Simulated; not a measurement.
# Se2Si2Zr2, a composed functional: a self-consistent calculation at fixed positions

Program: an electronic-structure code (development build), plane waves with its own PAW datasets. The cell is a known structure type with other elements put in, then strained and with its atoms displaced. It was generated, and needn't be a real material.

## Input

Lengths are in Å, energies in eV and positions fractional. Keys for the starting density, mixing and convergence are left out.

```yaml
crystal:
  lattice:
    - [3.6773, 0.016587, 0.014126]
    - [0.016587, 3.665652, -0.042993]
    - [0.032106, -0.097716, 8.396743]
  atoms:
    - { symbol: Se, position: [0.001671, 0.479607, 0.610756] }
    - { symbol: Se, position: [0.481654, 0.028314, 0.374805] }
    - { symbol: Si, position: [0.971028, 0.93846, 0.992837] }
    - { symbol: Si, position: [0.445567, 0.461865, 0.98973] }
    - { symbol: Zr, position: [0.028055, 0.48055, 0.300684] }
    - { symbol: Zr, position: [0.505956, 0.008434, 0.737938] }
kpoints:
  mp_grid: { grid: [3, 3, 1], shift: [0, 0, 0] }
magnetization:
  spin_polarized: false
scf:
  occupations: { method: cold, width: 0.2487 }
hamiltonian:
  pseudopotentials: { kind: paw }
  xc: { exchange: pbesol, correlation: pbesol, exx: { coeff: 0.101 } }
basis:
  ecutwfc: 420
```

## Result

The hybrid ran on the mesh above. Its free energy and density were then corrected to a 5×5×2 mesh, by adding the change that a PBEsol run showed between the two meshes.

- Free energy: -20383.8059 eV per cell, -3397.3010 eV per atom (its zero depends on the PAW datasets)
- Valence electrons: 64
- k-points at the start of the run: 5
- Spin: not polarised

Electrons near each atom are the smooth valence density's integral over a sphere (radii in Å: Se 1.40, Si 1.40, Zr 1.40). The spheres may overlap, only waves up to 11 Å⁻¹ are summed, and the values aren't ionic charges.

| Atom | Electrons |
|---|---|
| Se 1 | 15.27 |
| Se 2 | 15.36 |
| Si 3 | 3.35 |
| Si 4 | 3.38 |
| Zr 5 | 10.12 |
| Zr 6 | 10.04 |

Long-wave Fourier components of the smooth valence density, as the integral over the cell of the density times exp(-iG·r), in electrons:

| h k l | d, Å | Re | Im |
|---|---|---|---|
| 0 0 1 | 8.395 | -19.6 | -0.12 |
| 0 0 2 | 4.197 | -8.01 | 4.29 |
| 1 0 0 | 3.677 | 0.00 | -2.84 |
| 0 1 0 | 3.665 | -0.09 | -4.78 |
| 0 1 -1 | 3.388 | 3.26 | 5.79 |
| 1 0 1 | 3.378 | -4.55 | 3.98 |
| 1 0 -1 | 3.358 | -0.03 | -1.66 |
| 0 1 1 | 3.330 | 1.35 | 0.33 |
| 0 0 3 | 2.798 | 19.6 | -0.07 |
| 0 1 -2 | 2.793 | -3.86 | -15.7 |
| 1 0 2 | 2.777 | 4.67 | -16.2 |
| 1 0 -2 | 2.755 | 1.25 | 16.9 |
| 0 1 2 | 2.729 | -1.93 | 16.9 |
| 1 1 0 | 2.608 | -28.4 | 0.90 |

This state isn't known to be the ground state.
